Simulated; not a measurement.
# FeF7Rb2, r2SCAN: a self-consistent calculation at fixed positions

Program: an electronic-structure code (development build), plane waves with its own PAW datasets. The cell is a known structure type with other elements put in, then strained and with its atoms displaced. It was generated, and needn't be a real material.

## Input

Lengths are in Å, energies in eV and positions fractional. Keys for the starting density, mixing and convergence are left out.

```yaml
crystal:
  lattice:
    - [0.000902, 4.091782, 4.091707]
    - [4.103842, -0.009593, 4.102203]
    - [4.087975, 4.086411, 0.006273]
  atoms:
    - { symbol: Fe, position: [0.007184, 0.996652, 0.00427] }
    - { symbol: F, position: [0.760365, 0.237513, 0.229078] }
    - { symbol: F, position: [0.224065, 0.772245, 0.225812] }
    - { symbol: F, position: [0.229414, 0.780536, 0.773883] }
    - { symbol: F, position: [0.770606, 0.226038, 0.768989] }
    - { symbol: F, position: [0.229515, 0.225113, 0.77814] }
    - { symbol: F, position: [0.77897, 0.773909, 0.22905] }
    - { symbol: Rb, position: [0.25338, 0.261933, 0.246868] }
    - { symbol: Rb, position: [0.747345, 0.754596, 0.752185] }
    - { symbol: F, position: [0.502445, 0.506133, 0.504261] }
kpoints:
  mp_grid: { grid: [4, 4, 4], shift: [0.0, 0.0, 0.5] }
magnetization:
  spin_polarized: false
scf:
  occupations: { method: fermi_dirac, width: 0.0208 }
  lower_state_search: "off"
hamiltonian:
  pseudopotentials: { kind: paw }
  xc: r2scan
basis:
  ecutwfc: 500
```

## Result

- Free energy: -16710.3975 eV per cell, -1671.0398 eV per atom (its zero depends on the PAW datasets)
- Energy extrapolated to zero smearing: -16710.3687 eV per cell
- Valence electrons: 83
- k-points at the start of the run: 32
- Spin: not polarised

Electrons near each atom are the smooth valence density's integral over a sphere (radii in Å: Fe 1.40, F 0.96, Rb 1.40). The spheres may overlap, only waves up to 11 Å⁻¹ are summed, and the values aren't ionic charges.

| Atom | Electrons |
|---|---|
| Fe 1 | 17.08 |
| F 2 | 6.66 |
| F 3 | 6.70 |
| F 4 | 6.69 |
| F 5 | 6.66 |
| F 6 | 6.68 |
| F 7 | 6.69 |
| Rb 8 | 7.48 |
| Rb 9 | 7.48 |
| F 10 | 6.46 |

Long-wave Fourier components of the smooth valence density, as its integral over the cell times exp(-iG·r), in electrons:

| h k l | d, Å | Re | Im |
|---|---|---|---|
| 0 1 0 | 4.742 | 12.2 | 0.42 |
| 1 1 1 | 4.727 | 13.3 | -0.26 |
| 1 0 0 | 4.726 | 11.8 | -0.44 |
| 0 0 1 | 4.717 | 12.7 | -0.20 |
| 0 1 1 | 4.095 | 20.3 | 0.90 |
| 1 0 1 | 4.094 | 20.3 | -1.89 |
| 1 1 0 | 4.094 | 20.4 | 0.23 |
| 1 2 1 | 2.901 | 14.5 | 0.07 |
| 1 -1 0 | 2.901 | 14.2 | -1.56 |
| 0 1 -1 | 2.896 | 14.3 | -0.65 |
| 2 1 1 | 2.893 | 14.3 | -1.81 |
| 1 1 2 | 2.890 | 14.3 | -2.66 |
| 1 0 -1 | 2.889 | 14.2 | -0.56 |
| 0 2 1 | 2.475 | 4.43 | 1.14 |

This state isn't known to be the ground state.
